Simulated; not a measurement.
# Sr2Co2O4, r2SCAN +U: a self-consistent calculation at fixed positions

Program: an electronic-structure code (development build), plane waves with its own PAW datasets. The cell is a known structure type with other elements put in, at an estimated volume. It was generated, and needn't be a real material.

## Input

Lengths are in Å, energies in eV and positions fractional. Keys for the starting density, mixing and convergence are left out.

```yaml
crystal:
  lattice:
    - [5.14954519, 0.0, 0.0]
    - [0.0, 6.47577226, 0.0]
    - [0.0, 0.0, 3.16132924]
  atoms:
    - { symbol: Sr, position: [0.25, 0.1161, 0.25] }
    - { symbol: Sr, position: [0.75, 0.8839, 0.75] }
    - { symbol: Co, position: [0.25, 0.63477, 0.25] }
    - { symbol: Co, position: [0.75, 0.36523, 0.75] }
    - { symbol: O, position: [0.75, 0.1423, 0.25] }
    - { symbol: O, position: [0.25, 0.8577, 0.75] }
    - { symbol: O, position: [0.75, 0.5993, 0.25] }
    - { symbol: O, position: [0.25, 0.4007, 0.75] }
kpoints:
  mp_grid: { grid: [4, 3, 6], shift: [0.0, 0.5, 0.0] }
magnetization:
  spin_polarized: true
scf:
  occupations: { method: fermi_dirac, width: 0.0607 }
hamiltonian:
  pseudopotentials: { kind: paw }
  xc: r2scan
  hubbard:
    projectors: all-electron-ortho-atomic
    sites: [{ species: Co, l: d, u_eff: 1.3 }]
basis:
  ecutwfc: 500
```

## Result

- Free energy: -19650.8984 eV per cell, -2456.3623 eV per atom (its zero depends on the PAW datasets)
- Energy extrapolated to zero smearing: -19650.8984 eV per cell
- Valence electrons: 78
- k-points at the start of the run: 38 (the crystal's symmetry wasn't imposed)
- Spin: collinear
- Total spin moment of the cell: about 6.0 μB

Electrons near each atom are the smooth valence density's integral over a sphere (radii in Å: Sr 1.40, Co 1.39, O 0.95). The spheres may overlap, only waves up to 11 Å⁻¹ are summed, and the values aren't ionic charges. The spin moments are the program's own, from other spheres that don't overlap.

| Atom | Electrons | Spin moment, μB |
|---|---|---|
| Sr 1 | 8.30 | 0.00 |
| Sr 2 | 8.30 | 0.00 |
| Co 3 | 16.03 | 2.60 |
| Co 4 | 16.03 | 2.60 |
| O 5 | 5.76 | 0.08 |
| O 6 | 5.76 | 0.08 |
| O 7 | 5.64 | 0.17 |
| O 8 | 5.64 | 0.17 |

Long-wave Fourier components of the smooth valence density, as its integral over the cell times exp(-iG·r), in electrons:

| h k l | d, Å | Re | Im |
|---|---|---|---|
| 0 1 0 | 6.476 | -10.8 | 0.00 |
| 1 1 0 | 4.030 | 14.6 | 0.00 |
| 1 -1 0 | 4.030 | -14.6 | 0.00 |
| 0 2 0 | 3.238 | -1.06 | 0.00 |
| 0 1 1 | 2.841 | 10.5 | 0.00 |
| 0 1 -1 | 2.841 | -10.5 | 0.00 |
| 1 2 0 | 2.741 | -15.3 | 0.00 |
| 1 -2 0 | 2.741 | 15.3 | 0.00 |
| 1 0 1 | 2.694 | -14.8 | 0.00 |
| 1 0 -1 | 2.694 | 14.8 | 0.00 |
| 2 0 0 | 2.575 | -46.9 | 0.00 |
| 1 1 1 | 2.487 | 8.10 | 0.02 |
| 1 1 -1 | 2.487 | -8.10 | 0.02 |
| 1 -1 1 | 2.487 | 8.10 | -0.02 |

This state isn't known to be the ground state.
